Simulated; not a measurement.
# Bi2CoIO4, PBE: a self-consistent calculation at fixed positions

Program: an electronic-structure code (development build), plane waves with its own PAW datasets. The cell is disordered. It was generated, and needn't be a real material.

## Input

Lengths are in Å, energies in eV and positions fractional. Keys for the starting density, mixing and convergence are left out.

```yaml
crystal:
  lattice:
    - [5.653976, -1.057811, 0.219627]
    - [-1.396532, 5.17478, -1.331206]
    - [0.13759, 0.554395, 4.914592]
  atoms:
    - { symbol: Bi, position: [0.112552, 0.196494, 0.082344] }
    - { symbol: Bi, position: [0.517673, 0.95846, 0.134963] }
    - { symbol: Co, position: [0.108569, 0.909052, 0.538365] }
    - { symbol: I, position: [0.320523, 0.538603, 0.62447] }
    - { symbol: O, position: [0.846733, 0.448434, 0.973696] }
    - { symbol: O, position: [0.738356, 0.512783, 0.623114] }
    - { symbol: O, position: [0.717324, 0.147336, 0.640624] }
    - { symbol: O, position: [0.718624, 0.649669, 0.265851] }
kpoints:
  mp_grid: { grid: [4, 4, 4], shift: [0.0, 0.0, 0.0] }
magnetization:
  spin_polarized: false
scf:
  occupations: { method: fermi_dirac }
  lower_state_search: "off"
hamiltonian:
  pseudopotentials: { kind: paw }
  xc: pbe
basis:
  ecutwfc: 420
```

## Result

- Free energy: -39685.4504 eV per cell, -4960.6813 eV per atom (its zero depends on the PAW datasets)
- Energy extrapolated to zero smearing: -39685.3206 eV per cell
- Valence electrons: 88
- k-points at the start of the run: 36
- Spin: not polarised

Electrons near each atom are the smooth valence density's integral over a sphere (radii in Å: Bi 1.40, Co 1.39, I 1.40, O 0.95). The spheres may overlap, only waves up to 11 Å⁻¹ are summed, and the values aren't ionic charges.

| Atom | Electrons |
|---|---|
| Bi 1 | 12.73 |
| Bi 2 | 12.62 |
| Co 3 | 16.07 |
| I 4 | 15.01 |
| O 5 | 5.28 |
| O 6 | 5.26 |
| O 7 | 5.31 |
| O 8 | 5.31 |

Long-wave Fourier components of the smooth valence density, as its integral over the cell times exp(-iG·r), in electrons:

| h k l | d, Å | Re | Im |
|---|---|---|---|
| 1 0 0 | 5.197 | 3.67 | -7.84 |
| 0 1 0 | 4.941 | 3.85 | 2.31 |
| 0 0 1 | 4.897 | -9.28 | 2.47 |
| 1 -1 0 | 4.733 | 3.09 | 0.30 |
| 0 1 -1 | 3.741 | 2.43 | -2.40 |
| 1 -1 1 | 3.614 | -6.33 | 7.51 |
| 1 0 -1 | 3.597 | -7.25 | 5.36 |
| 1 0 1 | 3.532 | 1.17 | 10.9 |
| 0 1 1 | 3.264 | 2.71 | -25.2 |
| 1 -1 -1 | 3.225 | -6.21 | 12.4 |
| 1 1 0 | 2.997 | 6.93 | -10.5 |
| 2 -1 0 | 2.859 | 21.3 | -25.2 |
| 1 -2 0 | 2.730 | -13.9 | -8.37 |
| 1 1 -1 | 2.669 | -14.1 | -30.0 |

This state isn't known to be the ground state.
